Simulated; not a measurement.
# RbBH4, a composed functional: a self-consistent calculation at fixed positions

Program: an electronic-structure code (development build), plane waves with its own PAW datasets. The cell is strained, with displaced atoms. It was generated, and needn't be a real material.

## Input

Lengths are in Å, energies in eV and positions fractional. Keys for the starting density, mixing and convergence are left out.

```yaml
crystal:
  lattice:
    - [2.646612, 2.681214, -0.095725]
    - [2.599691, -2.632159, 0.06837]
    - [0.019925, 0.12496, -3.97157]
  atoms:
    - { symbol: Rb, position: [0.983477, 0.9911, 0.024705] }
    - { symbol: B, position: [0.468814, 0.47414, 0.50168] }
    - { symbol: H, position: [0.512243, 0.214704, 0.657187] }
    - { symbol: H, position: [0.47984, 0.757836, 0.644587] }
    - { symbol: H, position: [0.225368, 0.435704, 0.334158] }
    - { symbol: H, position: [0.763509, 0.512629, 0.320916] }
kpoints:
  mp_grid: { grid: [3, 3, 3], shift: [0, 0, 0] }
magnetization:
  spin_polarized: false
scf:
  occupations: { method: gaussian, width: 0.0227 }
hamiltonian:
  pseudopotentials: { kind: paw }
  xc: { exchange: pbe, correlation: pbe, exx: { coeff: 0.2 } }
basis:
  ecutwfc: 420
```

## Result

The hybrid ran on the mesh above. Its free energy and density were then corrected to a 5×5×5 mesh, by adding the change that a PBE run showed between the two meshes.

- Free energy: -3489.8081 eV per cell, -581.6347 eV per atom (its zero depends on the PAW datasets)
- Valence electrons: 16
- k-points at the start of the run: 14
- Spin: not polarised

Electrons near each atom are the smooth valence density's integral over a sphere (radii in Å: Rb 1.40, B 1.15, H 0.66). The spheres may overlap, only waves up to 11 Å⁻¹ are summed, and the values aren't ionic charges.

| Atom | Electrons |
|---|---|
| Rb 1 | 7.56 |
| B 2 | 3.72 |
| H 3 | 0.83 |
| H 4 | 0.83 |
| H 5 | 0.85 |
| H 6 | 0.77 |

Long-wave Fourier components of the smooth valence density, as its integral over the cell times exp(-iG·r), in electrons:

| h k l | d, Å | Re | Im |
|---|---|---|---|
| 0 0 1 | 3.966 | 1.71 | -0.97 |
| 1 0 0 | 3.763 | 1.92 | 0.15 |
| 0 1 0 | 3.697 | 1.95 | -0.25 |
| 1 0 1 | 2.802 | 5.88 | -1.13 |
| 0 1 -1 | 2.755 | 5.56 | -0.25 |
| 1 0 -1 | 2.663 | 5.16 | 2.42 |
| 0 1 1 | 2.656 | 4.97 | 1.16 |
| 1 -1 0 | 2.652 | 4.60 | 0.18 |
| 1 1 0 | 2.623 | 4.08 | 0.86 |
| 1 -1 1 | 2.271 | 1.87 | -0.72 |
| 1 1 1 | 2.197 | 1.85 | 0.11 |
| 1 1 -1 | 2.178 | 1.88 | 0.19 |
| 1 -1 -1 | 2.144 | 1.65 | 0.65 |
| 0 0 2 | 1.983 | 1.43 | -0.65 |

This state isn't known to be the ground state.
